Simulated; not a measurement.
# MgB2, a composed functional: a self-consistent calculation at fixed positions

Program: an electronic-structure code (development build), plane waves with its own PAW datasets. The cell matches entry 1526507 of the Crystallography Open Database, at 0.983 times its volume per atom.

## Input

Lengths are in Å, energies in eV and positions fractional. Keys for the starting density, mixing and convergence are left out.

```yaml
crystal:
  lattice:
    - [1.532542, 2.654441, 0.0]
    - [-1.532542, 2.654441, 0.0]
    - [0.0, 0.0, 3.494979]
  atoms:
    - { symbol: Mg, position: [0.0, 0.0, 0.0] }
    - { symbol: B, position: [0.3333, 0.3334, 0.5] }
    - { symbol: B, position: [0.6666, 0.6667, 0.5] }
kpoints:
  mp_grid: { grid: [7, 7, 5], shift: [0.0, 0.0, 0.0] }
magnetization:
  spin_polarized: false
scf:
  occupations: { method: fermi_dirac, width: 0.0385 }
  lower_state_search: "off"
hamiltonian:
  pseudopotentials: { kind: paw }
  xc:
    exchange: { pbe: { weight: 1.0, kappa: 0.762, mu: 0.1641 } }
    correlation: pbesol
basis:
  ecutwfc: 420
```

## Result

- Free energy: -2226.9184 eV per cell, -742.3061 eV per atom (its zero depends on the PAW datasets)
- Energy extrapolated to zero smearing: -2226.9165 eV per cell
- Valence electrons: 16
- k-points at the start of the run: 48
- Spin: not polarised

Electrons near each atom are the smooth valence density's integral over a sphere (radii in Å: Mg 1.40, B 1.15). The spheres may overlap, only waves up to 11 Å⁻¹ are summed, and the values aren't ionic charges.

| Atom | Electrons |
|---|---|
| Mg 1 | 9.38 |
| B 2 | 3.22 |
| B 3 | 3.22 |

Long-wave Fourier components of the smooth valence density, as its integral over the cell times exp(-iG·r), in electrons:

| h k l | d, Å | Re | Im |
|---|---|---|---|
| 0 0 1 | 3.495 | 4.03 | 0.00 |
| 1 1 0 | 2.654 | 5.55 | 0.00 |
| 0 1 0 | 2.654 | 5.55 | 0.00 |
| 1 0 0 | 2.654 | 5.55 | 0.00 |
| 1 1 1 | 2.114 | 6.58 | 0.00 |
| 1 1 -1 | 2.114 | 6.58 | 0.00 |
| 0 1 1 | 2.114 | 6.58 | 0.00 |
| 0 1 -1 | 2.114 | 6.58 | 0.00 |
| 1 0 1 | 2.114 | 6.58 | 0.00 |
| 1 0 -1 | 2.114 | 6.58 | 0.00 |
| 0 0 2 | 1.748 | 5.81 | 0.00 |
| 1 2 0 | 1.532 | 4.70 | 0.00 |
| 2 1 0 | 1.532 | 4.70 | 0.00 |
| 1 -1 0 | 1.532 | 4.70 | 0.00 |

This state isn't known to be the ground state.
